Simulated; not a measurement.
# Sb4Eu8, PBE: a self-consistent calculation at fixed positions

Program: an electronic-structure code (development build), plane waves with its own PAW datasets. The cell is a known structure type with other elements put in, at an estimated volume. It was generated, and needn't be a real material.

## Input

Lengths are in Å, energies in eV and positions fractional. Keys for the starting density, mixing and convergence are left out.

```yaml
crystal:
  lattice:
    - [4.71718623, 4.71718623, 0.0]
    - [-4.71718623, 4.71718623, 0.0]
    - [2.35859311, 2.35859311, -9.22138982]
  atoms:
    - { symbol: Sb, position: [0.1377, 0.0, 0.7246] }
    - { symbol: Sb, position: [0.6377, 0.5, 0.7246] }
    - { symbol: Sb, position: [0.3623, 0.5, 0.2754] }
    - { symbol: Sb, position: [0.8623, 0.0, 0.2754] }
    - { symbol: Eu, position: [0.25, 0.25, 0.0] }
    - { symbol: Eu, position: [0.75, 0.75, 0.0] }
    - { symbol: Eu, position: [0.25, 0.75, 0.0] }
    - { symbol: Eu, position: [0.75, 0.25, 0.0] }
    - { symbol: Eu, position: [0.3203, 0.0, 0.3594] }
    - { symbol: Eu, position: [0.8203, 0.5, 0.3594] }
    - { symbol: Eu, position: [0.1797, 0.5, 0.6406] }
    - { symbol: Eu, position: [0.6797, 0.0, 0.6406] }
kpoints:
  mp_grid: { grid: [3, 3, 2], shift: [0.0, 0.5, 0.5] }
magnetization:
  spin_polarized: false
scf:
  occupations: { method: fermi_dirac }
hamiltonian:
  pseudopotentials: { kind: paw }
  xc: pbe
basis:
  ecutwfc: 420
```

## Result

- Free energy: -96026.2405 eV per cell, -8002.1867 eV per atom (its zero depends on the PAW datasets)
- Energy extrapolated to zero smearing: -96022.7498 eV per cell
- Valence electrons: 196
- k-points at the start of the run: 6
- Spin: not polarised

Electrons near each atom are the smooth valence density's integral over a sphere (radii in Å: Sb 1.40, Eu 1.40). The spheres may overlap, only waves up to 11 Å⁻¹ are summed, and the values aren't ionic charges.

| Atom | Electrons |
|---|---|
| Sb 1 | 13.14 |
| Sb 2 | 13.14 |
| Sb 3 | 13.14 |
| Sb 4 | 13.14 |
| Eu 5 | 14.79 |
| Eu 6 | 14.79 |
| Eu 7 | 14.79 |
| Eu 8 | 14.79 |
| Eu 9 | 14.66 |
| Eu 10 | 14.66 |
| Eu 11 | 14.66 |
| Eu 12 | 14.66 |

Long-wave Fourier components of the smooth valence density, as its integral over the cell times exp(-iG·r), in electrons:

| h k l | d, Å | Re | Im |
|---|---|---|---|
| 0 0 1 | 9.221 | 14.2 | 0.00 |
| 0 0 2 | 4.611 | -3.26 | 0.00 |
| 1 1 0 | 4.570 | 8.38 | 0.00 |
| 1 1 1 | 4.570 | 8.38 | 0.00 |
| 1 -1 0 | 4.570 | 8.38 | 0.00 |
| 1 -1 1 | 4.570 | 8.38 | 0.00 |
| 1 1 -1 | 3.742 | 8.11 | 0.00 |
| 1 -1 -1 | 3.742 | 8.11 | 0.00 |
| 1 1 2 | 3.742 | 8.11 | 0.00 |
| 1 -1 2 | 3.742 | 8.11 | 0.00 |
| 0 2 0 | 3.336 | 38.9 | 0.00 |
| 2 0 1 | 3.336 | 38.9 | 0.00 |
| 2 0 0 | 3.137 | -71.0 | 0.00 |
| 0 2 1 | 3.137 | -71.0 | 0.00 |

This state isn't known to be the ground state.
